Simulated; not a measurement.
# Cs2Zr2Cu2S6, PBE: a self-consistent calculation at fixed positions

Program: an electronic-structure code (development build), plane waves with its own PAW datasets. The cell is a known structure type with other elements put in, then strained and with its atoms displaced. It was generated, and needn't be a real material.

## Input

Lengths are in Å, energies in eV and positions fractional. Keys for the starting density, mixing and convergence are left out.

```yaml
crystal:
  lattice:
    - [3.918101, -0.075496, -0.034364]
    - [2.112257, -7.621706, -0.086805]
    - [0.089939, -0.089792, -9.817818]
  atoms:
    - { symbol: Cs, position: [0.724698, 0.505677, 0.764418] }
    - { symbol: Cs, position: [0.256372, 0.484625, 0.23185] }
    - { symbol: Zr, position: [0.947937, 0.006282, 0.017604] }
    - { symbol: Zr, position: [0.98219, 0.007761, 0.49684] }
    - { symbol: Cu, position: [0.489618, 0.062028, 0.752617] }
    - { symbol: Cu, position: [0.540022, 0.938879, 0.254848] }
    - { symbol: S, position: [0.406516, 0.231868, 0.933376] }
    - { symbol: S, position: [0.613375, 0.791457, 0.450424] }
    - { symbol: S, position: [0.561106, 0.772763, 0.055241] }
    - { symbol: S, position: [0.390478, 0.203713, 0.549573] }
    - { symbol: S, position: [0.074077, 0.88105, 0.746391] }
    - { symbol: S, position: [0.89289, 0.10699, 0.232473] }
kpoints:
  mp_grid: { grid: [5, 3, 2], shift: [0.0, 0.5, 0.5] }
magnetization:
  spin_polarized: false
scf:
  occupations: { method: methfessel_paxton, width: 0.0151 }
  lower_state_search: "off"
hamiltonian:
  pseudopotentials: { kind: paw }
  xc: pbe
basis:
  ecutwfc: 420
```

## Result

- Free energy: -38386.2216 eV per cell, -3198.8518 eV per atom (its zero depends on the PAW datasets)
- Energy extrapolated to zero smearing: -38386.2216 eV per cell
- Valence electrons: 116
- k-points at the start of the run: 15
- Spin: not polarised

Electrons near each atom are the smooth valence density's integral over a sphere (radii in Å: Cs 1.40, Zr 1.40, Cu 1.40, S 1.32). The spheres may overlap, only waves up to 11 Å⁻¹ are summed, and the values aren't ionic charges.

| Atom | Electrons |
|---|---|
| Cs 1 | 6.71 |
| Cs 2 | 6.70 |
| Zr 3 | 10.07 |
| Zr 4 | 10.00 |
| Cu 5 | 18.84 |
| Cu 6 | 18.91 |
| S 7 | 5.45 |
| S 8 | 5.45 |
| S 9 | 5.38 |
| S 10 | 5.50 |
| S 11 | 5.41 |
| S 12 | 5.67 |

Long-wave Fourier components of the smooth valence density, as its integral over the cell times exp(-iG·r), in electrons:

| h k l | d, Å | Re | Im |
|---|---|---|---|
| 0 0 1 | 9.816 | 1.51 | -0.93 |
| 0 1 0 | 7.579 | 52.0 | -1.08 |
| 0 1 1 | 6.051 | 9.88 | -2.14 |
| 0 1 -1 | 5.948 | -15.2 | 0.84 |
| 0 0 2 | 4.908 | -22.9 | -1.00 |
| 0 1 2 | 4.153 | -8.38 | -0.98 |
| 0 1 -2 | 4.086 | -8.96 | 0.49 |
| 1 1 0 | 3.827 | -19.4 | 6.31 |
| 0 2 0 | 3.789 | 33.6 | -0.79 |
| 1 0 0 | 3.755 | -23.9 | 6.12 |
| 1 1 1 | 3.592 | -0.90 | 1.48 |
| 0 2 1 | 3.556 | 17.8 | -2.06 |
| 1 1 -1 | 3.540 | 5.05 | 1.26 |
| 1 0 1 | 3.522 | 2.82 | -0.54 |

This state isn't known to be the ground state.
